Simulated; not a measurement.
# MnCl2, r2SCAN with spin-orbit coupling: a self-consistent calculation at fixed positions

Program: an electronic-structure code (development build), plane waves with its own PAW datasets. The cell is strained, with displaced atoms. It was generated, and needn't be a real material.

## Input

Lengths are in Å, energies in eV and positions fractional. Keys for the starting density, mixing and convergence are left out.

```yaml
crystal:
  lattice:
    - [3.776573, 0.004035, -0.013688]
    - [-1.884792, 3.164999, 0.025304]
    - [-0.023955, -2.077665, 5.918509]
  atoms:
    - { symbol: Mn, position: [0.957647, 0.027554, 0.995614], spin: 4.5, spin_axis: [-0.00382, -0.33123, 0.94354] }
    - { symbol: Cl, position: [0.236496, 0.538628, 0.791757] }
    - { symbol: Cl, position: [0.770791, 0.490719, 0.293294] }
kpoints:
  mp_grid: { grid: [6, 6, 3], shift: [0.5, 0.0, 0.5] }
magnetization:
  noncollinear: true
  spin_orbit: true
scf:
  occupations: { method: fermi_dirac }
hamiltonian:
  pseudopotentials: { kind: paw_fr }
  xc: r2scan
basis:
  ecutwfc: 500
```

## Result

- Free energy: -6073.6629 eV per cell, -2024.5543 eV per atom (its zero depends on the PAW datasets)
- Energy extrapolated to zero smearing: -6073.6629 eV per cell
- Valence electrons: 29
- k-points at the start of the run: 108
- Spin: spinor wavefunctions
- Total spin moment of the cell: about (0.0, -1.7, 4.7) μB

Electrons near each atom are the smooth valence density's integral over a sphere (radii in Å: Mn 1.40, Cl 1.28). The spheres may overlap, only waves up to 11 Å⁻¹ are summed, and the values aren't ionic charges. The spin moments are the program's own, under a smooth weight round each atom that overlaps its neighbours', so an atom can show some of a neighbour's spin and they needn't add up to the total.

| Atom | Electrons | Spin moment (x, y, z), μB |
|---|---|---|
| Mn 1 | 13.82 | -0.02, -1.41, 4.02 |
| Cl 2 | 6.31 | 0.00, -0.06, 0.16 |
| Cl 3 | 6.20 | 0.00, -0.03, 0.10 |

Long-wave Fourier components of the smooth valence density, as the integral over the cell of the density times exp(-iG·r), in electrons:

| h k l | d, Å | Re | Im |
|---|---|---|---|
| 0 0 1 | 5.930 | 13.1 | 0.26 |
| 1 -1 0 | 3.195 | 7.63 | 4.40 |
| 1 0 0 | 3.194 | 11.0 | 2.78 |
| 0 1 -1 | 3.112 | 11.4 | -1.90 |
| 1 0 -1 | 3.050 | 3.14 | 0.73 |
| 1 -1 1 | 3.033 | 2.45 | 6.07 |
| 0 1 0 | 2.994 | 3.23 | -1.15 |
| 0 0 2 | 2.965 | 4.30 | 4.12 |
| 1 -1 -1 | 2.634 | 13.9 | 5.60 |
| 1 0 1 | 2.622 | 14.5 | 1.17 |
| 0 1 -2 | 2.566 | 13.9 | 0.14 |
| 1 0 -2 | 2.399 | 8.18 | 1.59 |
| 1 -1 2 | 2.381 | 8.76 | 3.73 |
| 0 1 1 | 2.379 | 8.02 | -1.03 |

This state isn't known to be the ground state.
